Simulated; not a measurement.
# BaH4, r2SCAN: a self-consistent calculation at fixed positions

Program: an electronic-structure code (development build), plane waves with its own PAW datasets. The system is an isolated atom, molecule or cluster in a periodic box.

## Input

Lengths are in Å, energies in eV and positions fractional. Keys for the starting density, mixing and convergence are left out.

```yaml
crystal:
  lattice:
    - [14.88535, 0.0, 0.0]
    - [0.0, 15.2902, 0.0]
    - [0.0, 0.0, 13.887005]
  atoms:
    - { symbol: Ba, position: [0.499807235, 0.501070176, 0.500845684] }
    - { symbol: H, position: [0.591570737, 0.375457151, 0.501962794] }
    - { symbol: H, position: [0.385668782, 0.417531367, 0.586605265] }
    - { symbol: H, position: [0.410394469, 0.624542849, 0.501215409] }
    - { symbol: H, position: [0.614331218, 0.579658116, 0.413394735] }
kpoints:
  mp_grid: { grid: [1, 1, 1], shift: [0.0, 0.0, 0.0] }
magnetization:
  spin_polarized: false
scf:
  occupations: { method: fermi_dirac }
  lower_state_search: "off"
hamiltonian:
  pseudopotentials: { kind: paw }
  xc: r2scan
basis:
  ecutwfc: 500
```

## Result

- Free energy: -6022.1793 eV per cell, -1204.4359 eV per atom (its zero depends on the PAW datasets)
- Energy extrapolated to zero smearing: -6022.0407 eV per cell
- Valence electrons: 14
- k-points at the start of the run: 1
- Spin: not polarised

Electrons near each atom are the smooth valence density's integral over a sphere (radii in Å: Ba 1.40, H 0.66). The spheres may overlap, only waves up to 11 Å⁻¹ are summed, and the values aren't ionic charges.

| Atom | Electrons |
|---|---|
| Ba 1 | 7.35 |
| H 2 | 0.55 |
| H 3 | 0.54 |
| H 4 | 0.56 |
| H 5 | 0.54 |

Long-wave Fourier components of the smooth valence density, as its integral over the cell times exp(-iG·r), in electrons:

| h k l | d, Å | Re | Im |
|---|---|---|---|
| 0 1 0 | 15.290 | -12.5 | 0.04 |
| 1 0 0 | 14.885 | -12.5 | 0.00 |
| 0 0 1 | 13.887 | -13.1 | 0.07 |
| 1 1 0 | 10.666 | 11.4 | -0.06 |
| 1 -1 0 | 10.666 | 11.1 | 0.04 |
| 0 1 1 | 10.280 | 12.3 | -0.10 |
| 0 1 -1 | 10.280 | 11.0 | 0.01 |
| 1 0 1 | 10.154 | 12.6 | -0.06 |
| 1 0 -1 | 10.154 | 10.9 | 0.06 |
| 1 1 1 | 8.459 | -12.1 | 0.11 |
| 1 1 -1 | 8.459 | -9.60 | 0.00 |
| 1 -1 1 | 8.459 | -10.6 | 0.00 |
| 1 -1 -1 | 8.459 | -10.1 | -0.09 |
| 0 2 0 | 7.645 | 8.80 | -0.09 |

This state isn't known to be the ground state.
